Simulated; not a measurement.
# Pd4Sr2N6, r2SCAN: a self-consistent calculation at fixed positions

Program: an electronic-structure code (development build), plane waves with its own PAW datasets. The cell is a known structure type with other elements put in, at an estimated volume. It was generated, and needn't be a real material.

## Input

Lengths are in Å, energies in eV and positions fractional. Keys for the starting density, mixing and convergence are left out.

```yaml
crystal:
  lattice:
    - [3.01609, 5.224019, 0.0]
    - [-3.01609, 5.224019, 0.0]
    - [-3.01609, 1.741336, 6.21693]
  atoms:
    - { symbol: Pd, position: [0.0, 0.5, 0.0] }
    - { symbol: Pd, position: [0.5, 0.0, 0.0] }
    - { symbol: Pd, position: [0.5, 0.5, 0.0] }
    - { symbol: Pd, position: [0.0, 0.0, 0.0] }
    - { symbol: Sr, position: [0.1686, 0.6628, 0.5058] }
    - { symbol: Sr, position: [0.8314, 0.3372, 0.4942] }
    - { symbol: "N", position: [0.1224, 0.7552, 0.8497] }
    - { symbol: "N", position: [0.1224, 0.2727, 0.8497] }
    - { symbol: "N", position: [0.6049, 0.2727, 0.8497] }
    - { symbol: "N", position: [0.8776, 0.2448, 0.1503] }
    - { symbol: "N", position: [0.3951, 0.7273, 0.1503] }
    - { symbol: "N", position: [0.8776, 0.7273, 0.1503] }
kpoints:
  mp_grid: { grid: [4, 4, 3], shift: [0.0, 0.0, 0.0] }
magnetization:
  spin_polarized: false
scf:
  occupations: { method: tetrahedron }
  lower_state_search: "off"
hamiltonian:
  pseudopotentials: { kind: paw }
  xc: r2scan
basis:
  ecutwfc: 500
```

## Result

- Free energy: -37356.3770 eV per cell, -3113.0314 eV per atom (its zero depends on the PAW datasets)
- Valence electrons: 122
- k-points at the start of the run: 17
- Spin: not polarised

Electrons near each atom are the smooth valence density's integral over a sphere (radii in Å: Pd 1.40, Sr 1.40, N 1.02). The spheres may overlap, only waves up to 11 Å⁻¹ are summed, and the values aren't ionic charges.

| Atom | Electrons |
|---|---|
| Pd 1 | 18.07 |
| Pd 2 | 18.07 |
| Pd 3 | 18.07 |
| Pd 4 | 18.12 |
| Sr 5 | 8.04 |
| Sr 6 | 8.04 |
| N 7 | 4.96 |
| N 8 | 4.96 |
| N 9 | 4.96 |
| N 10 | 4.96 |
| N 11 | 4.96 |
| N 12 | 4.96 |

Long-wave Fourier components of the smooth valence density, as its integral over the cell times exp(-iG·r), in electrons:

| h k l | d, Å | Re | Im |
|---|---|---|---|
| 0 0 1 | 6.217 | 64.7 | 0.00 |
| 1 0 0 | 5.030 | 12.7 | 0.00 |
| 1 1 0 | 5.030 | 12.7 | 0.00 |
| 0 1 1 | 5.030 | 12.7 | 0.00 |
| 0 1 0 | 4.558 | -9.31 | 0.00 |
| 1 0 -1 | 4.558 | -9.30 | 0.00 |
| 1 1 1 | 4.558 | -9.30 | 0.00 |
| 1 1 -1 | 3.479 | 2.45 | 0.00 |
| 0 1 2 | 3.479 | 2.45 | 0.00 |
| 1 0 1 | 3.479 | 2.45 | 0.00 |
| 0 0 2 | 3.108 | 49.2 | 0.00 |
| 0 1 -1 | 3.036 | -1.27 | 0.00 |
| 1 0 -2 | 3.036 | -1.27 | 0.00 |
| 1 1 2 | 3.036 | -1.27 | 0.00 |

This state isn't known to be the ground state.
